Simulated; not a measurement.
# GdV2Ge2, PBE +U: a self-consistent calculation at fixed positions

Program: an electronic-structure code (development build), plane waves with its own PAW datasets. The cell is a known structure type with other elements put in, at an estimated volume. It was generated, and needn't be a real material.

## Input

Lengths are in Å, energies in eV and positions fractional. Keys for the starting density, mixing and convergence are left out.

```yaml
crystal:
  lattice:
    - [0.0, 4.32684115, 0.0]
    - [4.32684115, 0.0, 0.0]
    - [2.16342057, 2.16342057, -5.04403423]
  atoms:
    - { symbol: Gd, position: [0.0, 0.0, 0.0] }
    - { symbol: V, position: [0.75, 0.25, 0.5] }
    - { symbol: V, position: [0.25, 0.75, 0.5] }
    - { symbol: Ge, position: [0.375, 0.375, 0.25] }
    - { symbol: Ge, position: [0.625, 0.625, 0.75] }
kpoints:
  mp_grid: { grid: [5, 5, 4], shift: [0.0, 0.0, 0.5] }
magnetization:
  spin_polarized: true
scf:
  occupations: { method: fermi_dirac }
hamiltonian:
  pseudopotentials: { kind: paw }
  xc: pbe
  hubbard:
    projectors: all-electron-ortho-atomic
    sites:
      - { species: Gd, l: f, u_eff: 4.32 }
      - { species: V, l: d, u_eff: 3.14 }
basis:
  ecutwfc: 420
```

## Result

- Free energy: -23742.9516 eV per cell, -4748.5903 eV per atom (its zero depends on the PAW datasets)
- Energy extrapolated to zero smearing: -23742.9071 eV per cell
- Valence electrons: 72
- k-points at the start of the run: 30
- Spin: collinear
- Total spin moment of the cell: about 13.1 μB

Electrons near each atom are the smooth valence density's integral over a sphere (radii in Å: Gd 1.40, V 1.40, Ge 1.40). The spheres may overlap, only waves up to 11 Å⁻¹ are summed, and the values aren't ionic charges. The spin moments are the program's own, from other spheres that don't overlap.

| Atom | Electrons | Spin moment, μB |
|---|---|---|
| Gd 1 | 15.65 | 7.17 |
| V 2 | 12.27 | 2.39 |
| V 3 | 12.27 | 2.39 |
| Ge 4 | 13.33 | -0.10 |
| Ge 5 | 13.33 | -0.10 |

Long-wave Fourier components of the smooth valence density, as its integral over the cell times exp(-iG·r), in electrons:

| h k l | d, Å | Re | Im |
|---|---|---|---|
| 0 0 1 | 5.044 | -7.56 | 0.00 |
| 0 1 0 | 3.977 | -3.08 | 0.00 |
| 0 1 1 | 3.977 | -3.07 | 0.00 |
| 1 0 0 | 3.977 | -3.08 | 0.00 |
| 1 0 1 | 3.977 | -3.07 | 0.00 |
| 1 1 1 | 3.059 | 13.1 | 0.00 |
| 1 -1 0 | 3.059 | 13.2 | 0.00 |
| 0 1 2 | 2.655 | 22.0 | 0.00 |
| 0 1 -1 | 2.655 | 22.0 | 0.00 |
| 1 0 2 | 2.655 | 22.0 | 0.00 |
| 1 0 -1 | 2.655 | 22.0 | 0.00 |
| 1 1 2 | 2.616 | 24.1 | 0.00 |
| 1 1 0 | 2.616 | 24.1 | 0.00 |
| 1 -1 1 | 2.616 | 24.1 | 0.00 |

This state isn't known to be the ground state.
